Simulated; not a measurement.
# CoMn, PBE with spin-orbit coupling: a self-consistent calculation at fixed positions

Program: an electronic-structure code (development build), plane waves with its own PAW datasets. The cell is a known structure type with other elements put in, at an estimated volume. It was generated, and needn't be a real material.

## Input

Lengths are in Å, energies in eV and positions fractional. Keys for the starting density, mixing and convergence are left out.

```yaml
crystal:
  lattice:
    - [2.97850442, 0.0, 0.0]
    - [0.0, 2.97850442, 0.0]
    - [0.0, 0.0, 2.97850442]
  atoms:
    - { symbol: Co, position: [0.0, 0.0, 0.0], spin: 2.1, spin_axis: [0.0, 0.0, 1.0] }
    - { symbol: Mn, position: [0.5, 0.5, 0.5], spin: 3.15, spin_axis: [0.86603, 0.0, 0.5] }
kpoints:
  mp_grid: { grid: [6, 6, 6], shift: [0.5, 0.5, 0.5] }
magnetization:
  noncollinear: true
  spin_orbit: true
scf:
  occupations: { method: fermi_dirac }
hamiltonian:
  pseudopotentials: { kind: paw_fr }
  xc: pbe
basis:
  ecutwfc: 420
```

## Result

The moments were held by a constraint that the input above leaves out: spin_locking {"lock_directions": true}.

- Free energy: -9025.1830 eV per cell, -4512.5915 eV per atom (its zero depends on the PAW datasets)
- Energy extrapolated to zero smearing: -9025.1477 eV per cell
- Valence electrons: 32
- k-points at the start of the run: 54
- Spin: spinor wavefunctions
- Total spin moment of the cell: about (2.8, 0.0, 2.8) μB

Electrons near each atom are the smooth valence density's integral over a sphere (radii in Å: Co 1.39, Mn 1.40). The spheres may overlap, only waves up to 11 Å⁻¹ are summed, and the values aren't ionic charges. The spin moments are the program's own, under a smooth weight round each atom that overlaps its neighbours', so an atom can show some of a neighbour's spin and they needn't add up to the total.

| Atom | Electrons | Spin moment (x, y, z), μB |
|---|---|---|
| Co 1 | 16.71 | 0.06, 0.00, 1.22 |
| Mn 2 | 14.51 | 2.59, 0.00, 1.50 |

Long-wave Fourier components of the smooth valence density, as its integral over the cell times exp(-iG·r), in electrons:

| h k l | d, Å | Re | Im |
|---|---|---|---|
| 0 0 1 | 2.978 | 2.22 | 0.00 |
| 0 1 0 | 2.978 | 2.22 | 0.00 |
| 1 0 0 | 2.978 | 2.22 | 0.00 |
| 0 1 1 | 2.106 | 17.8 | 0.00 |
| 0 1 -1 | 2.106 | 17.8 | 0.00 |
| 1 0 1 | 2.106 | 17.8 | 0.00 |
| 1 0 -1 | 2.106 | 17.8 | 0.00 |
| 1 1 0 | 2.106 | 17.8 | 0.00 |
| 1 -1 0 | 2.106 | 17.8 | 0.00 |
| 1 1 1 | 1.720 | 1.94 | 0.00 |
| 1 1 -1 | 1.720 | 1.94 | 0.00 |
| 1 -1 1 | 1.720 | 1.94 | 0.00 |
| 1 -1 -1 | 1.720 | 1.94 | 0.00 |
| 0 0 2 | 1.489 | 12.2 | 0.00 |
